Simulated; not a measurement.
# B4O2, PBE0: a self-consistent calculation at fixed positions

Program: an electronic-structure code (development build), plane waves with its own PAW datasets. The cell is strained, with displaced atoms. It was generated, and needn't be a real material.

## Input

Lengths are in Å, energies in eV and positions fractional. Keys for the starting density, mixing and convergence are left out.

```yaml
crystal:
  lattice:
    - [2.895344, -0.077772, -0.023312]
    - [-1.515025, 2.591447, -0.032476]
    - [-0.057101, -0.124821, 7.2299]
  atoms:
    - { symbol: B, position: [0.99979, 0.988996, 0.390786] }
    - { symbol: B, position: [0.018546, 0.974827, 0.598773] }
    - { symbol: B, position: [0.746003, 0.372834, 0.041475] }
    - { symbol: B, position: [0.283547, 0.594408, 0.970607] }
    - { symbol: O, position: [0.69149, 0.401244, 0.307525] }
    - { symbol: O, position: [0.427773, 0.720142, 0.68875] }
kpoints:
  mp_grid: { grid: [4, 4, 2], shift: [0, 0, 0] }
magnetization:
  spin_polarized: false
scf:
  occupations: { method: fermi_dirac }
hamiltonian:
  pseudopotentials: { kind: paw }
  xc: pbe0
basis:
  ecutwfc: 420
```

## Result

The hybrid ran on the mesh above. Its free energy and density were then corrected to a 7×7×3 mesh, by adding the change that a PBE run showed between the two meshes.

- Free energy: -1751.7382 eV per cell, -291.9564 eV per atom (its zero depends on the PAW datasets)
- Valence electrons: 24
- k-points at the start of the run: 20
- Spin: not polarised

Electrons near each atom are the smooth valence density's integral over a sphere (radii in Å: B 1.15, O 0.95). The spheres may overlap, only waves up to 11 Å⁻¹ are summed, and the values aren't ionic charges.

| Atom | Electrons |
|---|---|
| B 1 | 3.18 |
| B 2 | 3.11 |
| B 3 | 3.14 |
| B 4 | 3.07 |
| O 5 | 5.67 |
| O 6 | 5.64 |

Long-wave Fourier components of the smooth valence density, as its integral over the cell times exp(-iG·r), in electrons:

| h k l | d, Å | Re | Im |
|---|---|---|---|
| 0 0 1 | 7.226 | -2.98 | -0.37 |
| 0 0 2 | 3.613 | -2.62 | -0.33 |
| 1 -1 0 | 2.575 | -1.19 | -0.09 |
| 0 1 0 | 2.549 | -3.58 | 1.59 |
| 1 0 0 | 2.459 | -3.15 | 1.80 |
| 0 1 -1 | 2.430 | 4.11 | -3.09 |
| 1 -1 1 | 2.428 | -8.43 | 0.31 |
| 1 -1 -1 | 2.424 | 5.27 | 0.33 |
| 0 0 3 | 2.409 | 8.45 | 0.03 |
| 0 1 1 | 2.377 | -6.86 | 1.25 |
| 1 0 -1 | 2.351 | -4.55 | 1.40 |
| 1 0 1 | 2.306 | 5.12 | -2.35 |
| 0 1 -2 | 2.118 | -1.28 | 0.34 |
| 1 -1 2 | 2.099 | 5.09 | 0.40 |

This state isn't known to be the ground state.
